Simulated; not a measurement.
# Mn2, PBE: a self-consistent calculation at fixed positions

Program: an electronic-structure code (development build), plane waves with its own PAW datasets. The cell is a known structure type with other elements put in, at an estimated volume. It was generated, and needn't be a real material.

## Input

Lengths are in Å, energies in eV and positions fractional. Keys for the starting density, mixing and convergence are left out.

```yaml
crystal:
  lattice:
    - [2.74660952, 0.0, 0.0]
    - [-1.37330476, 2.37863362, 0.0]
    - [0.0, 0.0, 4.44950742]
  atoms:
    - { symbol: Mn, position: [0.333333333, 0.666666667, 0.25], spin: 3.8, spin_axis: [0.0, 0.0, 1.0] }
    - { symbol: Mn, position: [0.666666667, 0.333333333, 0.75], spin: 3.8, spin_axis: [0.86603, 0.0, -0.5] }
kpoints:
  mp_grid: { grid: [7, 7, 4], shift: [0.0, 0.0, 0.5] }
magnetization:
  noncollinear: true
  spin_orbit: false
scf:
  occupations: { method: fermi_dirac, width: 0.0543 }
hamiltonian:
  pseudopotentials: { kind: paw }
  xc: pbe
basis:
  ecutwfc: 420
```

## Result

The moments were held by a constraint that the input above leaves out: spin_locking {"lock_directions": true}.

- Free energy: -7796.7609 eV per cell, -3898.3805 eV per atom (its zero depends on the PAW datasets)
- Energy extrapolated to zero smearing: -7796.7429 eV per cell
- Valence electrons: 30
- k-points at the start of the run: 16
- Spin: spinor wavefunctions
- Total spin moment of the cell: about (2.7, 0.0, 1.6) μB

Electrons near each atom are the smooth valence density's integral over a sphere (radii in Å: Mn 1.40). The spheres may overlap, only waves up to 11 Å⁻¹ are summed, and the values aren't ionic charges. The spin moments are the program's own, under a smooth weight round each atom that overlaps its neighbours', so an atom can show some of a neighbour's spin and they needn't add up to the total.

| Atom | Electrons | Spin moment (x, y, z), μB |
|---|---|---|
| Mn 1 | 14.38 | 0.02, 0.00, 2.89 |
| Mn 2 | 14.38 | 2.51, 0.00, -1.42 |

Long-wave Fourier components of the smooth valence density, as its integral over the cell times exp(-iG·r), in electrons:

| h k l | d, Å | Re | Im |
|---|---|---|---|
| 0 1 0 | 2.379 | -8.77 | 0.00 |
| 1 0 0 | 2.379 | -8.77 | 0.00 |
| 1 -1 0 | 2.379 | -8.77 | 0.00 |
| 0 0 2 | 2.225 | -16.5 | 0.00 |
| 0 1 1 | 2.098 | 13.5 | 0.00 |
| 0 1 -1 | 2.098 | -13.5 | 0.00 |
| 1 0 1 | 2.098 | -13.5 | 0.00 |
| 1 0 -1 | 2.098 | 13.5 | 0.00 |
| 1 -1 1 | 2.098 | 13.5 | 0.00 |
| 1 -1 -1 | 2.098 | -13.5 | 0.00 |
| 0 1 2 | 1.625 | 5.92 | 0.00 |
| 0 1 -2 | 1.625 | 5.92 | 0.00 |
| 1 0 2 | 1.625 | 5.92 | 0.00 |
| 1 0 -2 | 1.625 | 5.92 | 0.00 |
